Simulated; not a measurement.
# K2SeCl6, r2SCAN: a self-consistent calculation at fixed positions

Program: an electronic-structure code (development build), plane waves with its own PAW datasets. The cell is a known structure type with other elements put in, at an estimated volume. It was generated, and needn't be a real material.

## Input

Lengths are in Å, energies in eV and positions fractional. Keys for the starting density, mixing and convergence are left out.

```yaml
crystal:
  lattice:
    - [0.0, 4.964247, 4.964247]
    - [4.964247, 0.0, 4.964247]
    - [4.964247, 4.964247, 0.0]
  atoms:
    - { symbol: K, position: [0.25, 0.25, 0.25] }
    - { symbol: K, position: [0.75, 0.75, 0.75] }
    - { symbol: Se, position: [0.0, 0.0, 0.0] }
    - { symbol: Cl, position: [0.755, 0.245, 0.245] }
    - { symbol: Cl, position: [0.245, 0.755, 0.245] }
    - { symbol: Cl, position: [0.245, 0.755, 0.755] }
    - { symbol: Cl, position: [0.755, 0.245, 0.755] }
    - { symbol: Cl, position: [0.245, 0.245, 0.755] }
    - { symbol: Cl, position: [0.755, 0.755, 0.245] }
kpoints:
  mp_grid: { grid: [3, 3, 3], shift: [0.0, 0.0, 0.0] }
magnetization:
  spin_polarized: false
scf:
  occupations: { method: fermi_dirac }
  lower_state_search: "off"
hamiltonian:
  pseudopotentials: { kind: paw }
  xc: r2scan
basis:
  ecutwfc: 500
```

## Result

- Free energy: -15075.7844 eV per cell, -1675.0872 eV per atom (its zero depends on the PAW datasets)
- Energy extrapolated to zero smearing: -15075.7844 eV per cell
- Valence electrons: 76
- k-points at the start of the run: 4
- Spin: not polarised

Electrons near each atom are the smooth valence density's integral over a sphere (radii in Å: K 1.40, Se 1.40, Cl 1.28). The spheres may overlap, only waves up to 11 Å⁻¹ are summed, and the values aren't ionic charges.

| Atom | Electrons |
|---|---|
| K 1 | 7.79 |
| K 2 | 7.79 |
| Se 3 | 14.78 |
| Cl 4 | 6.18 |
| Cl 5 | 6.18 |
| Cl 6 | 6.18 |
| Cl 7 | 6.18 |
| Cl 8 | 6.18 |
| Cl 9 | 6.18 |

Long-wave Fourier components of the smooth valence density, as its integral over the cell times exp(-iG·r), in electrons:

| h k l | d, Å | Re | Im |
|---|---|---|---|
| 0 0 1 | 5.732 | 15.0 | 0.00 |
| 0 1 0 | 5.732 | 15.0 | 0.00 |
| 1 0 0 | 5.732 | 15.0 | 0.00 |
| 1 1 1 | 5.732 | 15.0 | 0.00 |
| 0 1 1 | 4.964 | 10.4 | 0.00 |
| 1 0 1 | 4.964 | 10.4 | 0.00 |
| 1 1 0 | 4.964 | 10.4 | 0.00 |
| 0 1 -1 | 3.510 | 14.4 | 0.00 |
| 1 0 -1 | 3.510 | 14.4 | 0.00 |
| 1 1 2 | 3.510 | 14.4 | 0.00 |
| 1 2 1 | 3.510 | 14.4 | 0.00 |
| 1 -1 0 | 3.510 | 14.4 | 0.00 |
| 2 1 1 | 3.510 | 14.4 | 0.00 |
| 0 1 2 | 2.994 | 10.4 | 0.00 |

This state isn't known to be the ground state.
